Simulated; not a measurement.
# Ho4Ga2, PBE: a self-consistent calculation at fixed positions

Program: an electronic-structure code (development build), plane waves with its own PAW datasets. The cell is a known structure type with other elements put in, then strained and with its atoms displaced. It was generated, and needn't be a real material.

## Input

Lengths are in Å, energies in eV and positions fractional. Keys for the starting density, mixing and convergence are left out.

```yaml
crystal:
  lattice:
    - [5.246709, -0.087061, -0.051965]
    - [2.714404, -5.664134, -0.0872]
    - [0.04971, -0.055995, -5.27325]
  atoms:
    - { symbol: Ho, position: [0.473108, 0.164083, 0.738407] }
    - { symbol: Ho, position: [0.592582, 0.819032, 0.266879] }
    - { symbol: Ga, position: [0.085552, 0.872705, 0.747838] }
    - { symbol: Ga, position: [0.921289, 0.15685, 0.20108] }
    - { symbol: Ho, position: [0.750354, 0.475525, 0.736178] }
    - { symbol: Ho, position: [0.239363, 0.531984, 0.235935] }
kpoints:
  mp_grid: { grid: [4, 3, 4], shift: [0.5, 0.0, 0.0] }
magnetization:
  spin_polarized: true
scf:
  occupations: { method: fermi_dirac }
hamiltonian:
  pseudopotentials: { kind: paw }
  xc: pbe
basis:
  ecutwfc: 420
```

## Result

- Free energy: -52843.7569 eV per cell, -8807.2928 eV per atom (its zero depends on the PAW datasets)
- Energy extrapolated to zero smearing: -52843.5009 eV per cell
- Valence electrons: 110
- k-points at the start of the run: 24
- Spin: collinear
- Total spin moment of the cell: about 14.2 μB

Electrons near each atom are the smooth valence density's integral over a sphere (radii in Å: Ho 1.40, Ga 1.40). The spheres may overlap, only waves up to 11 Å⁻¹ are summed, and the values aren't ionic charges. The spin moments are the program's own, from other spheres that don't overlap.

| Atom | Electrons | Spin moment, μB |
|---|---|---|
| Ho 1 | 19.00 | 3.47 |
| Ho 2 | 19.00 | 3.45 |
| Ga 3 | 11.87 | -0.01 |
| Ga 4 | 11.85 | -0.01 |
| Ho 5 | 18.98 | 3.49 |
| Ho 6 | 18.95 | 3.49 |

Long-wave Fourier components of the smooth valence density, as its integral over the cell times exp(-iG·r), in electrons:

| h k l | d, Å | Re | Im |
|---|---|---|---|
| 0 1 0 | 5.617 | -4.24 | 0.39 |
| 0 0 1 | 5.272 | 0.15 | 0.61 |
| 1 1 0 | 4.812 | -0.31 | 1.67 |
| 1 0 0 | 4.694 | -10.7 | 6.17 |
| 0 1 1 | 3.885 | 17.8 | 0.35 |
| 0 1 -1 | 3.804 | -16.9 | -5.85 |
| 1 1 1 | 3.601 | 7.91 | 5.67 |
| 1 0 1 | 3.520 | -4.54 | -4.86 |
| 1 1 -1 | 3.508 | 1.29 | -3.29 |
| 1 0 -1 | 3.492 | 14.4 | 1.25 |
| 1 2 0 | 3.095 | 2.68 | -1.65 |
| 1 -1 0 | 3.002 | -5.69 | 0.66 |
| 0 2 0 | 2.809 | 6.14 | -1.99 |
| 1 2 1 | 2.703 | -63.7 | 1.90 |

This state isn't known to be the ground state. An open f shell has many self-consistent states, and a run often ends in a higher one.
